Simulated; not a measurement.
# PdHf2, HSE06: a self-consistent calculation at fixed positions

Program: an electronic-structure code (development build), plane waves with its own PAW datasets. The cell matches entry 1522586 of the Crystallography Open Database, at 1.023 times its volume per atom.

## Input

Lengths are in Å, energies in eV and positions fractional. Keys for the starting density, mixing and convergence are left out.

```yaml
crystal:
  lattice:
    - [0.0, 3.275319, 0.0]
    - [3.275319, 0.0, 0.0]
    - [1.637659, 1.637659, -5.57187]
  atoms:
    - { symbol: Pd, position: [0.0, 0.0, 0.0] }
    - { symbol: Hf, position: [0.33, 0.33, 0.34] }
    - { symbol: Hf, position: [0.67, 0.67, 0.66] }
kpoints:
  mp_grid: { grid: [4, 4, 2], shift: [0, 0, 0] }
magnetization:
  spin_polarized: false
scf:
  occupations: { method: fermi_dirac }
hamiltonian:
  pseudopotentials: { kind: paw }
  xc: hse06
basis:
  ecutwfc: 420
```

## Result

The hybrid ran on the mesh above. Its free energy and density were then corrected to a 6×6×3 mesh, by adding the change that a PBE run showed between the two meshes.

- Free energy: -38419.8350 eV per cell, -12806.6117 eV per atom (its zero depends on the PAW datasets)
- Valence electrons: 70
- k-points at the start of the run: 14
- Spin: not polarised

Electrons near each atom are the smooth valence density's integral over a sphere (radii in Å: Pd 1.40, Hf 1.40). The spheres may overlap, only waves up to 11 Å⁻¹ are summed, and the values aren't ionic charges.

| Atom | Electrons |
|---|---|
| Pd 1 | 17.33 |
| Hf 2 | 23.99 |
| Hf 3 | 23.99 |

Long-wave Fourier components of the smooth valence density, as its integral over the cell times exp(-iG·r), in electrons:

| h k l | d, Å | Re | Im |
|---|---|---|---|
| 0 0 1 | 5.572 | -8.67 | 0.00 |
| 0 1 0 | 3.142 | -5.03 | 0.00 |
| 1 0 0 | 3.142 | -5.03 | 0.00 |
| 0 1 1 | 3.142 | -5.04 | 0.00 |
| 1 0 1 | 3.142 | -5.04 | 0.00 |
| 0 0 2 | 2.786 | -2.90 | 0.00 |
| 0 1 2 | 2.457 | 39.4 | 0.00 |
| 0 1 -1 | 2.457 | 39.4 | 0.00 |
| 1 0 2 | 2.457 | 39.4 | 0.00 |
| 1 0 -1 | 2.457 | 39.4 | 0.00 |
| 1 1 1 | 2.316 | 37.1 | 0.00 |
| 1 -1 0 | 2.316 | 37.2 | 0.00 |
| 1 1 0 | 2.139 | -5.77 | 0.00 |
| 1 1 2 | 2.139 | -5.78 | 0.00 |

This state isn't known to be the ground state.
